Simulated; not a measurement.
# SrBO4Si, PBE: a self-consistent calculation at fixed positions

Program: an electronic-structure code (development build), plane waves with its own PAW datasets. The cell is a known structure type with other elements put in, at an estimated volume. It was generated, and needn't be a real material.

## Input

Lengths are in Å, energies in eV and positions fractional. Keys for the starting density, mixing and convergence are left out.

```yaml
crystal:
  lattice:
    - [0.0, 4.775547, 0.0]
    - [4.775547, 0.0, 0.0]
    - [2.387773, 2.387773, -3.695945]
  atoms:
    - { symbol: Sr, position: [0.5, 0.5, 0.0] }
    - { symbol: B, position: [0.75, 0.25, 0.5] }
    - { symbol: O, position: [0.283, 0.3984, 0.743] }
    - { symbol: O, position: [0.6016, 0.026, 0.257] }
    - { symbol: O, position: [0.974, 0.8586, 0.743] }
    - { symbol: O, position: [0.1414, 0.717, 0.257] }
    - { symbol: Si, position: [0.0, 0.0, 0.0] }
kpoints:
  mp_grid: { grid: [5, 5, 5], shift: [0.0, 0.0, 0.0] }
magnetization:
  spin_polarized: false
scf:
  occupations: { method: fermi_dirac }
  lower_state_search: "off"
hamiltonian:
  pseudopotentials: { kind: paw }
  xc: pbe
basis:
  ecutwfc: 420
```

## Result

- Free energy: -6603.3369 eV per cell, -943.3338 eV per atom (its zero depends on the PAW datasets)
- Energy extrapolated to zero smearing: -6603.2891 eV per cell
- Valence electrons: 41
- k-points at the start of the run: 21
- Spin: not polarised

Electrons near each atom are the smooth valence density's integral over a sphere (radii in Å: Sr 1.40, B 1.15, O 0.95, Si 1.40). The spheres may overlap, only waves up to 11 Å⁻¹ are summed, and the values aren't ionic charges.

| Atom | Electrons |
|---|---|
| Sr 1 | 8.50 |
| B 2 | 1.96 |
| O 3 | 5.64 |
| O 4 | 5.64 |
| O 5 | 5.64 |
| O 6 | 5.64 |
| Si 7 | 5.35 |

Long-wave Fourier components of the smooth valence density, as its integral over the cell times exp(-iG·r), in electrons:

| h k l | d, Å | Re | Im |
|---|---|---|---|
| 0 1 1 | 4.011 | -1.41 | -3.49 |
| 1 0 0 | 4.011 | -1.41 | -3.49 |
| 0 1 0 | 4.011 | -1.41 | 3.49 |
| 1 0 1 | 4.011 | -1.41 | 3.49 |
| 0 0 1 | 3.696 | 4.95 | 0.00 |
| 1 1 1 | 3.377 | 3.90 | 0.00 |
| 1 -1 0 | 3.377 | 3.90 | 0.00 |
| 1 1 0 | 2.493 | 4.94 | 12.8 |
| 1 -1 1 | 2.493 | 4.94 | 12.8 |
| 1 -1 -1 | 2.493 | 4.94 | -12.8 |
| 1 1 2 | 2.493 | 4.94 | -12.8 |
| 0 2 1 | 2.388 | -5.52 | 0.00 |
| 2 0 1 | 2.388 | -5.52 | 0.00 |
| 0 1 2 | 2.190 | -4.92 | -3.55 |

This state isn't known to be the ground state.
